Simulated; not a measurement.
# K3NaI3Cl, revPBE: a self-consistent calculation at fixed positions

Program: an electronic-structure code (development build), plane waves with its own PAW datasets. The cell is a crystal's, with a point defect. It was generated, and needn't be a real material.

## Input

Lengths are in Å, energies in eV and positions fractional. Keys for the starting density, mixing and convergence are left out.

```yaml
crystal:
  lattice:
    - [6.963952, -0.005775, 0.005447]
    - [-0.005775, 6.987947, 0.000832]
    - [0.005447, 0.000832, 6.991436]
  atoms:
    - { symbol: K, position: [0.005137, 0.983862, 0.995678] }
    - { symbol: Na, position: [0.42784, 0.49186, 0.988413] }
    - { symbol: K, position: [0.530853, 0.983219, 0.508298] }
    - { symbol: K, position: [0.009934, 0.489581, 0.493374] }
    - { symbol: I, position: [0.993018, 0.43055, 0.008356] }
    - { symbol: I, position: [0.998976, 0.962545, 0.513185] }
    - { symbol: I, position: [0.491649, 0.013275, 0.959549] }
    - { symbol: Cl, position: [0.46267, 0.487675, 0.456326] }
kpoints:
  mp_grid: { grid: [3, 3, 3], shift: [0.5, 0.0, 0.0] }
magnetization:
  spin_polarized: false
scf:
  occupations: { method: gaussian, width: 0.2467 }
  lower_state_search: "off"
hamiltonian:
  pseudopotentials: { kind: paw }
  xc: revpbe
basis:
  ecutwfc: 420
```

## Result

- Free energy: -29763.2479 eV per cell, -3720.4060 eV per atom (its zero depends on the PAW datasets)
- Energy extrapolated to zero smearing: -29763.2479 eV per cell
- Valence electrons: 94
- k-points at the start of the run: 14
- Spin: not polarised

Electrons near each atom are the smooth valence density's integral over a sphere (radii in Å: K 1.40, Na 1.40, I 1.40, Cl 1.28). The spheres may overlap, only waves up to 11 Å⁻¹ are summed, and the values aren't ionic charges.

| Atom | Electrons |
|---|---|
| K 1 | 7.84 |
| Na 2 | 8.10 |
| K 3 | 7.82 |
| K 4 | 7.82 |
| I 5 | 15.17 |
| I 6 | 15.18 |
| I 7 | 15.16 |
| Cl 8 | 6.19 |

Long-wave Fourier components of the smooth valence density, as its integral over the cell times exp(-iG·r), in electrons:

| h k l | d, Å | Re | Im |
|---|---|---|---|
| 0 0 1 | 6.991 | 9.17 | 3.48 |
| 0 1 0 | 6.988 | 9.52 | -4.05 |
| 1 0 0 | 6.964 | 9.71 | -4.37 |
| 0 1 1 | 4.943 | -8.38 | -2.68 |
| 0 1 -1 | 4.942 | -7.48 | -16.9 |
| 1 0 1 | 4.938 | -8.17 | -5.91 |
| 1 -1 0 | 4.937 | -7.00 | 6.18 |
| 1 0 -1 | 4.930 | -8.19 | -0.90 |
| 1 1 0 | 4.929 | -7.53 | 3.89 |
| 1 -1 1 | 4.035 | -14.7 | 2.39 |
| 1 -1 -1 | 4.031 | -16.5 | 6.90 |
| 1 1 1 | 4.031 | -15.6 | -8.78 |
| 1 1 -1 | 4.026 | -14.5 | -4.18 |
| 0 0 2 | 3.496 | 60.4 | 5.96 |

This state isn't known to be the ground state.
